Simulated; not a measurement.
# Cu6Se4, PBE: a self-consistent calculation at fixed positions

Program: an electronic-structure code (development build), plane waves with its own PAW datasets. The cell is strained, with displaced atoms. It was generated, and needn't be a real material.

## Input

Lengths are in Å, energies in eV and positions fractional. Keys for the starting density, mixing and convergence are left out.

```yaml
crystal:
  lattice:
    - [6.428443, 0.068086, -0.006143]
    - [0.068086, 6.339609, 0.003777]
    - [-0.004104, 0.002523, 4.279669]
  atoms:
    - { symbol: Cu, position: [0.955058, 0.980655, 0.003534] }
    - { symbol: Cu, position: [0.504992, 0.456487, 0.967597] }
    - { symbol: Se, position: [0.301485, 0.19943, 0.250499] }
    - { symbol: Se, position: [0.187102, 0.730143, 0.713423] }
    - { symbol: Se, position: [0.744238, 0.774496, 0.24688] }
    - { symbol: Se, position: [0.779403, 0.275204, 0.73908] }
    - { symbol: Cu, position: [0.192446, 0.345453, 0.764196] }
    - { symbol: Cu, position: [0.377317, 0.849702, 0.289918] }
    - { symbol: Cu, position: [0.842283, 0.612821, 0.755442] }
    - { symbol: Cu, position: [0.659774, 0.165496, 0.243542] }
kpoints:
  mp_grid: { grid: [3, 3, 4], shift: [0.0, 0.5, 0.5] }
magnetization:
  spin_polarized: false
scf:
  occupations: { method: cold, width: 0.1221 }
  lower_state_search: "off"
hamiltonian:
  pseudopotentials: { kind: paw }
  xc: pbe
basis:
  ecutwfc: 420
```

## Result

- Free energy: -61627.1838 eV per cell, -6162.7184 eV per atom (its zero depends on the PAW datasets)
- Energy extrapolated to zero smearing: -61627.1841 eV per cell
- Valence electrons: 178
- k-points at the start of the run: 18
- Spin: not polarised

Electrons near each atom are the smooth valence density's integral over a sphere (radii in Å: Cu 1.40, Se 1.40). The spheres may overlap, only waves up to 11 Å⁻¹ are summed, and the values aren't ionic charges.

| Atom | Electrons |
|---|---|
| Cu 1 | 18.80 |
| Cu 2 | 18.71 |
| Se 3 | 15.29 |
| Se 4 | 15.14 |
| Se 5 | 15.31 |
| Se 6 | 15.41 |
| Cu 7 | 18.63 |
| Cu 8 | 18.68 |
| Cu 9 | 18.95 |
| Cu 10 | 18.95 |

Long-wave Fourier components of the smooth valence density, as its integral over the cell times exp(-iG·r), in electrons:

| h k l | d, Å | Re | Im |
|---|---|---|---|
| 1 0 0 | 6.427 | -3.85 | 7.94 |
| 0 1 0 | 6.338 | -0.92 | -6.02 |
| 1 1 0 | 4.562 | 6.84 | 12.0 |
| 1 -1 0 | 4.466 | 8.53 | -11.5 |
| 0 0 1 | 4.280 | 27.5 | 3.04 |
| 1 0 -1 | 3.565 | -2.04 | -31.4 |
| 1 0 1 | 3.559 | 5.48 | 49.8 |
| 0 1 1 | 3.549 | 1.18 | -57.8 |
| 0 1 -1 | 3.545 | -4.91 | 41.1 |
| 2 0 0 | 3.214 | -34.4 | 14.4 |
| 0 2 0 | 3.169 | -29.2 | 9.17 |
| 1 1 -1 | 3.122 | 23.8 | 5.34 |
| 1 1 1 | 3.120 | 21.3 | 20.0 |
| 1 -1 -1 | 3.093 | 32.0 | -1.79 |

This state isn't known to be the ground state.
